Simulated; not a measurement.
# Na3SP4F, a composed functional: a self-consistent calculation at fixed positions

Program: an electronic-structure code (development build), plane waves with its own PAW datasets. The cell is a known structure type with other elements put in, at an estimated volume. It was generated, and needn't be a real material.

## Input

Lengths are in Å, energies in eV and positions fractional. Keys for the starting density, mixing and convergence are left out.

```yaml
crystal:
  lattice:
    - [5.299339, 0.0, 0.0]
    - [-0.16646, 5.296726, 0.0]
    - [-0.16646, -0.171775, 5.293937]
  atoms:
    - { symbol: Na, position: [0.5, 0.5, 0.0] }
    - { symbol: Na, position: [0.0, 0.5, 0.5] }
    - { symbol: Na, position: [0.5, 0.0, 0.5] }
    - { symbol: S, position: [0.496, 0.496, 0.496] }
    - { symbol: P, position: [0.315, 0.315, 0.315] }
    - { symbol: P, position: [0.671, 0.671, 0.325] }
    - { symbol: P, position: [0.325, 0.671, 0.671] }
    - { symbol: P, position: [0.671, 0.325, 0.671] }
    - { symbol: F, position: [0.0, 0.0, 0.0] }
kpoints:
  mp_grid: { grid: [4, 4, 4], shift: [0.5, 0.5, 0.5] }
magnetization:
  spin_polarized: false
scf:
  occupations: { method: fermi_dirac }
  lower_state_search: "off"
hamiltonian:
  pseudopotentials: { kind: paw }
  xc: { exchange: pbe, correlation: pbe }
basis:
  ecutwfc: 420
```

## Result

- Free energy: -9159.8808 eV per cell, -1017.7645 eV per atom (its zero depends on the PAW datasets)
- Energy extrapolated to zero smearing: -9159.7848 eV per cell
- Valence electrons: 60
- k-points at the start of the run: 10
- Spin: not polarised

Electrons near each atom are the smooth valence density's integral over a sphere (radii in Å: Na 1.40, S 1.32, P 1.39, F 0.96). The spheres may overlap, only waves up to 11 Å⁻¹ are summed, and the values aren't ionic charges.

| Atom | Electrons |
|---|---|
| Na 1 | 9.48 |
| Na 2 | 9.48 |
| Na 3 | 9.48 |
| S 4 | 9.29 |
| P 5 | 5.86 |
| P 6 | 5.92 |
| P 7 | 5.92 |
| P 8 | 5.92 |
| F 9 | 6.58 |

Long-wave Fourier components of the smooth valence density, as its integral over the cell times exp(-iG·r), in electrons:

| h k l | d, Å | Re | Im |
|---|---|---|---|
| 0 0 1 | 5.294 | -12.4 | -0.29 |
| 0 1 0 | 5.294 | -12.4 | -0.29 |
| 1 0 0 | 5.294 | -12.4 | -0.29 |
| 1 -1 0 | 3.806 | 5.07 | 0.00 |
| 0 1 -1 | 3.806 | 5.07 | 0.00 |
| 1 0 -1 | 3.806 | 5.07 | 0.00 |
| 1 0 1 | 3.684 | 4.67 | 0.05 |
| 0 1 1 | 3.684 | 4.67 | 0.05 |
| 1 1 0 | 3.684 | 4.67 | 0.05 |
| 1 1 -1 | 3.090 | 22.2 | -5.43 |
| 1 -1 1 | 3.090 | 22.2 | -5.43 |
| 1 -1 -1 | 3.090 | 22.2 | 5.43 |
| 1 1 1 | 2.962 | 21.5 | 4.96 |
| 0 0 2 | 2.647 | 23.1 | -0.06 |

This state isn't known to be the ground state.
